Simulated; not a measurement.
# IrPt2F6, PBE0: a self-consistent calculation at fixed positions

Program: an electronic-structure code (development build), plane waves with its own PAW datasets. The cell is a known structure type with other elements put in, at an estimated volume. It was generated, and needn't be a real material.

## Input

Lengths are in Å, energies in eV and positions fractional. Keys for the starting density, mixing and convergence are left out.

```yaml
crystal:
  lattice:
    - [2.58735, 4.481421, 0.0]
    - [-2.58735, 4.481421, 0.0]
    - [0.0, 0.0, 4.154023]
  atoms:
    - { symbol: Ir, position: [0.0, 0.0, 0.5] }
    - { symbol: Pt, position: [0.6667, 0.6666, 0.20338] }
    - { symbol: Pt, position: [0.3333, 0.3334, 0.79662] }
    - { symbol: F, position: [0.15652, 0.15648, 0.2798] }
    - { symbol: F, position: [0.687, 0.15652, 0.2798] }
    - { symbol: F, position: [0.15648, 0.687, 0.2798] }
    - { symbol: F, position: [0.313, 0.84352, 0.7202] }
    - { symbol: F, position: [0.84352, 0.84348, 0.7202] }
    - { symbol: F, position: [0.84348, 0.313, 0.7202] }
kpoints:
  mp_grid: { grid: [2, 2, 3], shift: [0, 0, 0] }
magnetization:
  spin_polarized: false
scf:
  occupations: { method: fermi_dirac, width: 0.0167 }
hamiltonian:
  pseudopotentials: { kind: paw }
  xc: pbe0
basis:
  ecutwfc: 420
```

## Result

The hybrid ran on the mesh above. Its free energy and density were then corrected to a 4×4×4 mesh, by adding the change that a PBE run showed between the two meshes.

- Free energy: -41805.2631 eV per cell, -4645.0292 eV per atom (its zero depends on the PAW datasets)
- Valence electrons: 95
- k-points at the start of the run: 6
- Spin: not polarised

Electrons near each atom are the smooth valence density's integral over a sphere (radii in Å: Ir 1.40, Pt 1.40, F 0.96). The spheres may overlap, only waves up to 11 Å⁻¹ are summed, and the values aren't ionic charges.

| Atom | Electrons |
|---|---|
| Ir 1 | 20.99 |
| Pt 2 | 16.63 |
| Pt 3 | 16.63 |
| F 4 | 7.01 |
| F 5 | 7.01 |
| F 6 | 7.01 |
| F 7 | 7.01 |
| F 8 | 7.01 |
| F 9 | 7.01 |

Long-wave Fourier components of the smooth valence density, as its integral over the cell times exp(-iG·r), in electrons:

| h k l | d, Å | Re | Im |
|---|---|---|---|
| 0 1 0 | 4.481 | 7.62 | 0.00 |
| 1 0 0 | 4.481 | 7.63 | 0.00 |
| 1 1 0 | 4.481 | 7.63 | 0.00 |
| 0 0 1 | 4.154 | -11.3 | 0.00 |
| 0 1 1 | 3.046 | -4.14 | 0.00 |
| 0 1 -1 | 3.046 | -25.0 | 0.00 |
| 1 0 1 | 3.046 | -4.13 | 0.00 |
| 1 0 -1 | 3.046 | -25.0 | 0.00 |
| 1 1 1 | 3.046 | -25.0 | 0.00 |
| 1 1 -1 | 3.046 | -4.13 | 0.00 |
| 1 2 0 | 2.587 | 17.6 | 0.00 |
| 1 -1 0 | 2.587 | 17.6 | 0.00 |
| 2 1 0 | 2.587 | 17.6 | 0.00 |
| 0 2 0 | 2.241 | -14.0 | 0.00 |

This state isn't known to be the ground state.
